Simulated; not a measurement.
# Ba2I2F2, PBE: a self-consistent calculation at fixed positions

Program: an electronic-structure code (development build), plane waves with its own PAW datasets. The cell matches entry 9011175 of the Crystallography Open Database, at 1.002 times its volume per atom.

## Input

Lengths are in Å, energies in eV and positions fractional. Keys for the starting density, mixing and convergence are left out.

```yaml
crystal:
  lattice:
    - [4.657661, 0.0, 0.0]
    - [0.0, 4.657661, 0.0]
    - [0.0, 0.0, 7.968263]
  atoms:
    - { symbol: Ba, position: [0.25, 0.25, 0.1704] }
    - { symbol: Ba, position: [0.75, 0.75, 0.8296] }
    - { symbol: I, position: [0.25, 0.25, 0.6522] }
    - { symbol: I, position: [0.75, 0.75, 0.3478] }
    - { symbol: F, position: [0.75, 0.25, 0.0] }
    - { symbol: F, position: [0.25, 0.75, 0.0] }
kpoints:
  mp_grid: { grid: [4, 4, 3], shift: [0.5, 0.5, 0.0] }
magnetization:
  spin_polarized: false
scf:
  occupations: { method: fermi_dirac }
  lower_state_search: "off"
hamiltonian:
  pseudopotentials: { kind: paw }
  xc: pbe
basis:
  ecutwfc: 420
```

## Result

- Free energy: -28553.4432 eV per cell, -4758.9072 eV per atom (its zero depends on the PAW datasets)
- Energy extrapolated to zero smearing: -28553.4432 eV per cell
- Valence electrons: 68
- k-points at the start of the run: 6
- Spin: not polarised

Electrons near each atom are the smooth valence density's integral over a sphere (radii in Å: Ba 1.40, I 1.40, F 0.96). The spheres may overlap, only waves up to 11 Å⁻¹ are summed, and the values aren't ionic charges.

| Atom | Electrons |
|---|---|
| Ba 1 | 7.34 |
| Ba 2 | 7.34 |
| I 3 | 15.16 |
| I 4 | 15.16 |
| F 5 | 6.70 |
| F 6 | 6.70 |

Long-wave Fourier components of the smooth valence density, as its integral over the cell times exp(-iG·r), in electrons:

| h k l | d, Å | Re | Im |
|---|---|---|---|
| 0 0 1 | 7.968 | 3.48 | 0.00 |
| 0 1 1 | 4.021 | 11.4 | 0.00 |
| 0 1 -1 | 4.021 | -11.4 | 0.00 |
| 1 0 1 | 4.021 | 11.4 | 0.00 |
| 1 0 -1 | 4.021 | -11.4 | 0.00 |
| 0 0 2 | 3.984 | -1.57 | 0.00 |
| 1 1 0 | 3.293 | -18.3 | 0.00 |
| 1 -1 0 | 3.293 | 18.3 | 0.00 |
| 1 1 1 | 3.044 | 19.6 | 0.00 |
| 1 1 -1 | 3.044 | 19.6 | 0.00 |
| 1 -1 1 | 3.044 | -19.6 | 0.00 |
| 1 -1 -1 | 3.044 | -19.6 | 0.00 |
| 0 1 2 | 3.028 | -25.1 | 0.00 |
| 0 1 -2 | 3.028 | 25.1 | 0.00 |

This state isn't known to be the ground state.
